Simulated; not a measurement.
# Al9N8C, r2SCAN: a self-consistent calculation at fixed positions

Program: an electronic-structure code (development build), plane waves with its own PAW datasets. The cell is a slab in vacuum. It was generated, and needn't be a real material.

## Input

Lengths are in Å, energies in eV and positions fractional. Keys for the starting density, mixing and convergence are left out.

```yaml
crystal:
  lattice:
    - [9.45856399, 0.0, 0.0]
    - [-4.729282, 8.1913567, 0.0]
    - [0.0, 0.0, 12.0]
  atoms:
    - { symbol: Al, position: [0.0, 0.0, 0.5] }
    - { symbol: Al, position: [0.0, 0.333333333, 0.5] }
    - { symbol: Al, position: [0.0, 0.666666667, 0.5] }
    - { symbol: Al, position: [0.333333333, 0.0, 0.5] }
    - { symbol: Al, position: [0.333333333, 0.333333333, 0.5] }
    - { symbol: Al, position: [0.333333333, 0.666666667, 0.5] }
    - { symbol: Al, position: [0.666666667, 0.0, 0.5] }
    - { symbol: Al, position: [0.666666667, 0.333333333, 0.5] }
    - { symbol: Al, position: [0.666666667, 0.666666667, 0.5] }
    - { symbol: "N", position: [0.111111111, 0.222222222, 0.5] }
    - { symbol: "N", position: [0.111111111, 0.555555556, 0.5] }
    - { symbol: "N", position: [0.111111111, 0.888888889, 0.5] }
    - { symbol: "N", position: [0.444444444, 0.222222222, 0.5] }
    - { symbol: "N", position: [0.444444444, 0.555555556, 0.5] }
    - { symbol: "N", position: [0.444444444, 0.888888889, 0.5] }
    - { symbol: "N", position: [0.777777778, 0.222222222, 0.5] }
    - { symbol: "N", position: [0.777777778, 0.555555556, 0.5] }
    - { symbol: C, position: [0.777777778, 0.888888889, 0.5], spin: 1.0 }
kpoints:
  mp_grid: { grid: [3, 3, 1], shift: [0.0, 0.0, 0.0] }
magnetization:
  spin_polarized: true
scf:
  occupations: { method: fermi_dirac, width: 0.0745 }
hamiltonian:
  pseudopotentials: { kind: paw }
  xc: r2scan
basis:
  ecutwfc: 500
```

## Result

- Free energy: -8207.8645 eV per cell, -455.9925 eV per atom (its zero depends on the PAW datasets)
- Energy extrapolated to zero smearing: -8207.8644 eV per cell
- Valence electrons: 71
- k-points at the start of the run: 3
- Spin: collinear
- Total spin moment of the cell: about 1.0 μB

Electrons near each atom are the smooth valence density's integral over a sphere (radii in Å: Al 1.40, N 1.02, C 1.06). The spheres may overlap, only waves up to 11 Å⁻¹ are summed, and the values aren't ionic charges. The spin moments are the program's own, from other spheres that don't overlap.

| Atom | Electrons | Spin moment, μB |
|---|---|---|
| Al 1 | 3.29 | 0.00 |
| Al 2 | 3.26 | 0.00 |
| Al 3 | 3.26 | 0.00 |
| Al 4 | 3.26 | 0.00 |
| Al 5 | 3.26 | 0.00 |
| Al 6 | 3.26 | 0.00 |
| Al 7 | 3.29 | 0.00 |
| Al 8 | 3.26 | 0.00 |
| Al 9 | 3.29 | 0.00 |
| N 10 | 5.11 | 0.02 |
| N 11 | 5.11 | 0.01 |
| N 12 | 5.11 | 0.02 |
| N 13 | 5.11 | 0.01 |
| N 14 | 5.11 | 0.02 |
| N 15 | 5.11 | 0.02 |
| N 16 | 5.11 | 0.02 |
| N 17 | 5.11 | 0.02 |
| C 18 | 4.05 | 0.34 |

Long-wave Fourier components of the smooth valence density, as its integral over the cell times exp(-iG·r), in electrons:

| h k l | d, Å | Re | Im |
|---|---|---|---|
| 0 0 1 | 12.000 | -67.6 | 0.00 |
| 0 1 0 | 8.191 | -0.80 | -0.68 |
| 1 -1 0 | 8.191 | -0.80 | -0.68 |
| 1 0 0 | 8.191 | -0.18 | -1.03 |
| 0 1 1 | 6.765 | 0.79 | 0.67 |
| 0 1 -1 | 6.765 | 0.79 | 0.67 |
| 1 0 1 | 6.765 | 0.18 | 1.02 |
| 1 0 -1 | 6.765 | 0.18 | 1.02 |
| 1 -1 1 | 6.765 | 0.79 | 0.67 |
| 1 -1 -1 | 6.765 | 0.79 | 0.67 |
| 0 0 2 | 6.000 | 58.8 | 0.00 |
| 0 1 2 | 4.840 | -0.75 | -0.63 |
| 0 1 -2 | 4.840 | -0.75 | -0.63 |
| 1 0 2 | 4.840 | -0.17 | -0.97 |

This state isn't known to be the ground state.
